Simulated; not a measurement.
# DyBr3Cs, PBE +U: a self-consistent calculation at fixed positions

Program: an electronic-structure code (development build), plane waves with its own PAW datasets. The cell is a known structure type with other elements put in, at an estimated volume. It was generated, and needn't be a real material.

## Input

Lengths are in Å, energies in eV and positions fractional. Keys for the starting density, mixing and convergence are left out.

```yaml
crystal:
  lattice:
    - [6.01103135, 0.0, 0.0]
    - [0.0, 6.01103135, 0.0]
    - [0.0, 0.0, 6.01103135]
  atoms:
    - { symbol: Dy, position: [0.0, 0.0, 0.0], spin: 4.0 }
    - { symbol: Br, position: [0.5, 0.0, 0.0] }
    - { symbol: Br, position: [0.0, 0.5, 0.0] }
    - { symbol: Br, position: [0.0, 0.0, 0.5] }
    - { symbol: Cs, position: [0.5, 0.5, 0.5] }
kpoints:
  mp_grid: { grid: [3, 3, 3], shift: [0.5, 0.5, 0.5] }
magnetization:
  spin_polarized: true
scf:
  occupations: { method: fermi_dirac, width: 0.0734 }
hamiltonian:
  pseudopotentials: { kind: paw }
  xc: pbe
  hubbard:
    projectors: all-electron-ortho-atomic
    sites: [{ species: Dy, l: f, u_eff: 2.36 }]
basis:
  ecutwfc: 420
```

## Result

- Free energy: -24634.7560 eV per cell, -4926.9512 eV per atom (its zero depends on the PAW datasets)
- Energy extrapolated to zero smearing: -24634.7536 eV per cell
- Valence electrons: 50
- k-points at the start of the run: 14 (the crystal's symmetry wasn't imposed)
- Spin: collinear
- Total spin moment of the cell: about 4.0 μB

Electrons near each atom are the smooth valence density's integral over a sphere (radii in Å: Dy 1.40, Br 1.40, Cs 1.40). The spheres may overlap, only waves up to 11 Å⁻¹ are summed, and the values aren't ionic charges. The spin moments are the program's own, from other spheres that don't overlap.

| Atom | Electrons | Spin moment, μB |
|---|---|---|
| Dy 1 | 17.88 | 4.00 |
| Br 2 | 6.10 | -0.01 |
| Br 3 | 6.10 | -0.01 |
| Br 4 | 6.10 | -0.01 |
| Cs 5 | 6.67 | 0.00 |

Eigenvalues of the Hubbard occupation matrices (spin up; spin down):

- Dy 1 4f: 1.00 1.00 1.00 1.00 1.00 1.00 1.00; 0.00 0.00 0.00 0.00 0.99 0.99 0.99

Long-wave Fourier components of the smooth valence density, as its integral over the cell times exp(-iG·r), in electrons:

| h k l | d, Å | Re | Im |
|---|---|---|---|
| 0 0 1 | 6.011 | 16.5 | 0.00 |
| 0 1 0 | 6.011 | 16.5 | 0.00 |
| 1 0 0 | 6.011 | 16.5 | 0.00 |
| 0 1 1 | 4.250 | 15.7 | 0.00 |
| 0 1 -1 | 4.250 | 15.7 | 0.00 |
| 1 0 1 | 4.250 | 15.7 | 0.00 |
| 1 0 -1 | 4.250 | 15.7 | 0.00 |
| 1 1 0 | 4.250 | 15.7 | 0.00 |
| 1 -1 0 | 4.250 | 15.7 | 0.00 |
| 1 1 1 | 3.470 | -0.85 | 0.00 |
| 1 1 -1 | 3.470 | -0.85 | 0.00 |
| 1 -1 1 | 3.470 | -0.85 | 0.00 |
| 1 -1 -1 | 3.470 | -0.85 | 0.00 |
| 0 0 2 | 3.006 | 24.6 | 0.00 |

This state isn't known to be the ground state. An open f shell has many self-consistent states, and a run often ends in a higher one.
